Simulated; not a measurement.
# Mo2S2, a composed functional: a self-consistent calculation at fixed positions

Program: an electronic-structure code (development build), plane waves with its own PAW datasets. The cell is a known structure type with other elements put in, at an estimated volume. It was generated, and needn't be a real material.

## Input

Lengths are in Å, energies in eV and positions fractional. Keys for the starting density, mixing and convergence are left out.

```yaml
crystal:
  lattice:
    - [1.97668221, 3.05492008, 0.0]
    - [1.97668221, -3.05492008, 0.0]
    - [1.2651186, 0.0, -6.16318876]
  atoms:
    - { symbol: Mo, position: [0.0, 0.0, 0.0] }
    - { symbol: Mo, position: [0.0, 0.0, 0.5] }
    - { symbol: S, position: [0.32, 0.68, 0.75] }
    - { symbol: S, position: [0.68, 0.32, 0.25] }
kpoints:
  mp_grid: { grid: [6, 6, 3], shift: [0.5, 0.5, 0.0] }
magnetization:
  spin_polarized: false
scf:
  occupations: { method: fermi_dirac, width: 0.07 }
  lower_state_search: "off"
hamiltonian:
  pseudopotentials: { kind: paw }
  xc:
    exchange: { pbe: { weight: 1.0, kappa: 1.092, mu: 0.2228 } }
    correlation: pbe
basis:
  ecutwfc: 420
```

## Result

- Free energy: -11732.2839 eV per cell, -2933.0710 eV per atom (its zero depends on the PAW datasets)
- Energy extrapolated to zero smearing: -11732.2360 eV per cell
- Valence electrons: 40
- k-points at the start of the run: 33
- Spin: not polarised

Electrons near each atom are the smooth valence density's integral over a sphere (radii in Å: Mo 1.40, S 1.32). The spheres may overlap, only waves up to 11 Å⁻¹ are summed, and the values aren't ionic charges.

| Atom | Electrons |
|---|---|
| Mo 1 | 12.46 |
| Mo 2 | 12.46 |
| S 3 | 5.49 |
| S 4 | 5.49 |

Long-wave Fourier components of the smooth valence density, as its integral over the cell times exp(-iG·r), in electrons:

| h k l | d, Å | Re | Im |
|---|---|---|---|
| 0 1 0 | 3.271 | 14.2 | 0.00 |
| 1 0 0 | 3.271 | 14.2 | 0.00 |
| 0 1 1 | 3.117 | -4.95 | 0.00 |
| 1 0 1 | 3.117 | 4.95 | 0.00 |
| 0 0 2 | 3.082 | 10.3 | 0.00 |
| 1 -1 0 | 3.055 | 12.2 | 0.00 |
| 1 -1 1 | 2.737 | -3.28 | 0.00 |
| 1 -1 -1 | 2.737 | 3.28 | 0.00 |
| 0 1 -1 | 2.705 | 3.77 | 0.00 |
| 1 0 -1 | 2.705 | -3.77 | 0.00 |
| 0 1 2 | 2.461 | 13.7 | 0.00 |
| 1 0 2 | 2.461 | 13.7 | 0.00 |
| 1 -1 2 | 2.170 | 11.5 | 0.00 |
| 1 -1 -2 | 2.170 | 11.5 | 0.00 |

This state isn't known to be the ground state.
